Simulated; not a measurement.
# Rh3Pa, a composed functional: a self-consistent calculation at fixed positions

Program: an electronic-structure code (development build), plane waves with its own PAW datasets. The cell is strained, with displaced atoms. It was generated, and needn't be a real material.

## Input

Lengths are in Å, energies in eV and positions fractional. Keys for the starting density, mixing and convergence are left out.

```yaml
crystal:
  lattice:
    - [4.091496, 0.181382, 0.081769]
    - [0.181382, 4.085397, -0.051514]
    - [0.081769, -0.051514, 4.054645]
  atoms:
    - { symbol: Rh, position: [0.086875, 0.521073, 0.491097] }
    - { symbol: Rh, position: [0.593394, 0.001068, 0.547369] }
    - { symbol: Rh, position: [0.617598, 0.516675, 0.951045] }
    - { symbol: Pa, position: [0.064899, 0.973068, 0.004051] }
kpoints:
  mp_grid: { grid: [3, 3, 3], shift: [0, 0, 0] }
magnetization:
  spin_polarized: false
scf:
  occupations: { method: fermi_dirac, width: 0.0872 }
hamiltonian:
  pseudopotentials: { kind: paw }
  xc:
    exchange: pbe
    correlation: pbe
    exx: [{ coeff: 0.292, omega: 0.498 }, { coeff: 0.045 }]
basis:
  ecutwfc: 420
```

## Result

The hybrid ran on the mesh above. Its free energy and density were then corrected to a 5×5×5 mesh, by adding the change that a PBE run showed between the two meshes.

- Free energy: -32866.9845 eV per cell, -8216.7461 eV per atom (its zero depends on the PAW datasets)
- Valence electrons: 64
- k-points at the start of the run: 14
- Spin: not polarised

Electrons near each atom are the smooth valence density's integral over a sphere (radii in Å: Rh 1.40, Pa 1.40). The spheres may overlap, only waves up to 11 Å⁻¹ are summed, and the values aren't ionic charges.

| Atom | Electrons |
|---|---|
| Rh 1 | 16.48 |
| Rh 2 | 16.51 |
| Rh 3 | 16.53 |
| Pa 4 | 9.85 |

Long-wave Fourier components of the smooth valence density, as its integral over the cell times exp(-iG·r), in electrons:

| h k l | d, Å | Re | Im |
|---|---|---|---|
| 1 0 0 | 4.077 | -2.82 | 6.49 |
| 0 1 0 | 4.072 | -5.90 | 4.28 |
| 0 0 1 | 4.051 | -6.00 | 6.90 |
| 1 1 0 | 3.019 | -5.65 | 3.70 |
| 1 0 1 | 2.936 | -8.20 | -0.59 |
| 0 1 -1 | 2.913 | -5.09 | 0.03 |
| 0 1 1 | 2.833 | -5.51 | 0.89 |
| 1 0 -1 | 2.815 | 0.03 | 10.1 |
| 1 -1 0 | 2.760 | -6.21 | 1.43 |
| 1 1 1 | 2.433 | 22.7 | -17.0 |
| 1 1 -1 | 2.409 | 20.8 | -16.7 |
| 1 -1 1 | 2.333 | 22.9 | -13.3 |
| 1 -1 -1 | 2.232 | 20.9 | -13.1 |
| 2 0 0 | 2.038 | 7.54 | -20.4 |

This state isn't known to be the ground state.
